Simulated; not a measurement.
# Ba2H2F2, r2SCAN: a self-consistent calculation at fixed positions

Program: an electronic-structure code (development build), plane waves with its own PAW datasets. The cell is a known structure type with other elements put in, at an estimated volume. It was generated, and needn't be a real material.

## Input

Lengths are in Å, energies in eV and positions fractional. Keys for the starting density, mixing and convergence are left out.

```yaml
crystal:
  lattice:
    - [4.149271, 0.0, 0.0]
    - [0.0, 4.149271, 0.0]
    - [0.0, 0.0, 6.761042]
  atoms:
    - { symbol: Ba, position: [0.0, 0.5, 0.19] }
    - { symbol: Ba, position: [0.5, 0.0, 0.81] }
    - { symbol: H, position: [0.0, 0.0, 0.0] }
    - { symbol: H, position: [0.5, 0.5, 0.0] }
    - { symbol: F, position: [0.0, 0.5, 0.68] }
    - { symbol: F, position: [0.5, 0.0, 0.32] }
kpoints:
  mp_grid: { grid: [4, 4, 3], shift: [0.0, 0.0, 0.5] }
magnetization:
  spin_polarized: false
scf:
  occupations: { method: fermi_dirac, width: 0.0268 }
  lower_state_search: "off"
hamiltonian:
  pseudopotentials: { kind: paw }
  xc: r2scan
total_charge: 2
basis:
  ecutwfc: 500
```

## Result

- Free energy: -13594.1077 eV per cell, -2265.6846 eV per atom (its zero depends on the PAW datasets)
- Energy extrapolated to zero smearing: -13594.0976 eV per cell
- Valence electrons: 34
- k-points at the start of the run: 12
- Spin: not polarised

Electrons near each atom are the smooth valence density's integral over a sphere (radii in Å: Ba 1.40, H 0.66, F 0.96). The spheres may overlap, only waves up to 11 Å⁻¹ are summed, and the values aren't ionic charges.

| Atom | Electrons |
|---|---|
| Ba 1 | 7.19 |
| Ba 2 | 7.19 |
| H 3 | 0.55 |
| H 4 | 0.55 |
| F 5 | 6.51 |
| F 6 | 6.51 |

Long-wave Fourier components of the smooth valence density, as its integral over the cell times exp(-iG·r), in electrons:

| h k l | d, Å | Re | Im |
|---|---|---|---|
| 0 0 1 | 6.761 | 1.62 | 0.00 |
| 0 1 1 | 3.536 | 0.00 | -2.55 |
| 0 1 -1 | 3.536 | 0.00 | 2.55 |
| 1 0 1 | 3.536 | 0.00 | 2.55 |
| 1 0 -1 | 3.536 | 0.00 | -2.55 |
| 0 0 2 | 3.381 | -12.0 | 0.00 |
| 1 1 0 | 2.934 | -16.0 | 0.00 |
| 1 -1 0 | 2.934 | -16.0 | 0.00 |
| 1 1 1 | 2.692 | 3.49 | 0.00 |
| 1 1 -1 | 2.692 | 3.49 | 0.00 |
| 1 -1 1 | 2.692 | 3.49 | 0.00 |
| 1 -1 -1 | 2.692 | 3.49 | 0.00 |
| 0 1 2 | 2.621 | 0.00 | 11.3 |
| 0 1 -2 | 2.621 | 0.00 | -11.3 |

This state isn't known to be the ground state.
